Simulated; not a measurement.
# Sr2Ti2, a composed functional: a self-consistent calculation at fixed positions

Program: an electronic-structure code (development build), plane waves with its own PAW datasets. The cell is a known structure type with other elements put in, at an estimated volume. It was generated, and needn't be a real material.

## Input

Lengths are in Å, energies in eV and positions fractional. Keys for the starting density, mixing and convergence are left out.

```yaml
crystal:
  lattice:
    - [4.62961487, 0.0, 0.0]
    - [2.31480694, -5.51911135, 0.0]
    - [0.0, 0.0, -4.13289466]
  atoms:
    - { symbol: Sr, position: [0.132, 0.736, 0.75] }
    - { symbol: Sr, position: [0.868, 0.264, 0.25] }
    - { symbol: Ti, position: [0.422, 0.156, 0.75], spin: 1.0 }
    - { symbol: Ti, position: [0.578, 0.844, 0.25], spin: -1.0 }
kpoints:
  mp_grid: { grid: [4, 3, 4], shift: [0, 0, 0] }
magnetization:
  spin_polarized: true
scf:
  occupations: { method: gaussian, width: 0.1649 }
hamiltonian:
  pseudopotentials: { kind: paw }
  xc: { exchange: pbesol, correlation: pbesol, exx: { coeff: 0.07 } }
basis:
  ecutwfc: 420
```

## Result

- Free energy: -11941.5534 eV per cell, -2985.3883 eV per atom (its zero depends on the PAW datasets)
- Energy extrapolated to zero smearing: -11941.5351 eV per cell
- Valence electrons: 44
- k-points at the start of the run: 21
- Spin: collinear
- Total spin moment of the cell: about -3.4 μB

Electrons near each atom are the smooth valence density's integral over a sphere (radii in Å: Sr 1.40, Ti 1.40). The spheres may overlap, only waves up to 11 Å⁻¹ are summed, and the values aren't ionic charges. The spin moments are the program's own, from other spheres that don't overlap.

| Atom | Electrons | Spin moment, μB |
|---|---|---|
| Sr 1 | 8.20 | -0.08 |
| Sr 2 | 8.20 | -0.08 |
| Ti 3 | 10.86 | -1.15 |
| Ti 4 | 10.86 | -1.15 |

Long-wave Fourier components of the smooth valence density, as its integral over the cell times exp(-iG·r), in electrons:

| h k l | d, Å | Re | Im |
|---|---|---|---|
| 0 1 0 | 5.519 | 10.1 | 0.00 |
| 1 0 0 | 4.269 | -7.39 | 0.00 |
| 1 1 0 | 4.269 | -7.39 | 0.00 |
| 0 1 1 | 3.308 | 2.56 | 0.00 |
| 0 1 -1 | 3.308 | -2.56 | 0.00 |
| 1 0 1 | 2.970 | 13.3 | 0.00 |
| 1 0 -1 | 2.970 | -13.3 | 0.00 |
| 1 1 1 | 2.970 | -13.3 | 0.00 |
| 1 1 -1 | 2.970 | 13.3 | 0.00 |
| 1 2 0 | 2.881 | -8.53 | 0.00 |
| 1 -1 0 | 2.881 | -8.53 | 0.00 |
| 0 2 0 | 2.760 | -13.1 | 0.00 |
| 1 2 1 | 2.363 | -15.6 | 0.00 |
| 1 2 -1 | 2.363 | 15.6 | 0.00 |

This state isn't known to be the ground state.
